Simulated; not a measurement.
# Sr2Ni2O4, r2SCAN: a self-consistent calculation at fixed positions

Program: an electronic-structure code (development build), plane waves with its own PAW datasets. The cell is strained, with displaced atoms. It was generated, and needn't be a real material.

## Input

Lengths are in Å, energies in eV and positions fractional. Keys for the starting density, mixing and convergence are left out.

```yaml
crystal:
  lattice:
    - [3.574234, -0.038673, -0.02712]
    - [1.875467, -8.238886, 0.004691]
    - [0.029649, 0.008734, -3.623045]
  atoms:
    - { symbol: Sr, position: [0.324906, 0.340455, 0.800538] }
    - { symbol: Sr, position: [0.616756, 0.678791, 0.272936] }
    - { symbol: Ni, position: [0.002313, 0.899, 0.72768] }
    - { symbol: Ni, position: [0.980616, 0.114185, 0.251615] }
    - { symbol: O, position: [0.968225, 0.119877, 0.710619] }
    - { symbol: O, position: [0.018788, 0.875178, 0.260832] }
    - { symbol: O, position: [0.166328, 0.655279, 0.788016] }
    - { symbol: O, position: [0.773057, 0.383909, 0.215242] }
kpoints:
  mp_grid: { grid: [5, 3, 5], shift: [0.5, 0.5, 0.0] }
magnetization:
  spin_polarized: false
scf:
  occupations: { method: fermi_dirac, width: 0.0328 }
  lower_state_search: "off"
hamiltonian:
  pseudopotentials: { kind: paw }
  xc: r2scan
basis:
  ecutwfc: 500
```

## Result

- Free energy: -21078.9251 eV per cell, -2634.8656 eV per atom (its zero depends on the PAW datasets)
- Energy extrapolated to zero smearing: -21078.9128 eV per cell
- Valence electrons: 80
- k-points at the start of the run: 38
- Spin: not polarised

Electrons near each atom are the smooth valence density's integral over a sphere (radii in Å: Sr 1.40, Ni 1.38, O 0.95). The spheres may overlap, only waves up to 11 Å⁻¹ are summed, and the values aren't ionic charges.

| Atom | Electrons |
|---|---|
| Sr 1 | 8.21 |
| Sr 2 | 8.26 |
| Ni 3 | 18.76 |
| Ni 4 | 18.50 |
| O 5 | 5.87 |
| O 6 | 5.83 |
| O 7 | 5.67 |
| O 8 | 5.67 |

Long-wave Fourier components of the smooth valence density, as its integral over the cell times exp(-iG·r), in electrons:

| h k l | d, Å | Re | Im |
|---|---|---|---|
| 0 1 0 | 8.218 | 18.9 | 0.51 |
| 0 2 0 | 4.109 | -1.12 | 0.60 |
| 0 0 1 | 3.623 | -0.51 | -0.57 |
| 1 1 0 | 3.507 | 32.1 | 0.50 |
| 1 0 0 | 3.476 | 34.8 | 1.36 |
| 0 1 -1 | 3.321 | 4.47 | -3.41 |
| 0 1 1 | 3.309 | -14.0 | -1.24 |
| 1 2 0 | 3.023 | 9.70 | 0.97 |
| 1 -1 0 | 2.964 | 25.7 | 1.63 |
| 0 3 0 | 2.739 | -2.07 | -2.94 |
| 0 2 -1 | 2.724 | 14.5 | -0.46 |
| 0 2 1 | 2.711 | -16.6 | 1.97 |
| 1 1 1 | 2.538 | -25.1 | -0.31 |
| 1 0 1 | 2.529 | 10.7 | 0.81 |

This state isn't known to be the ground state.
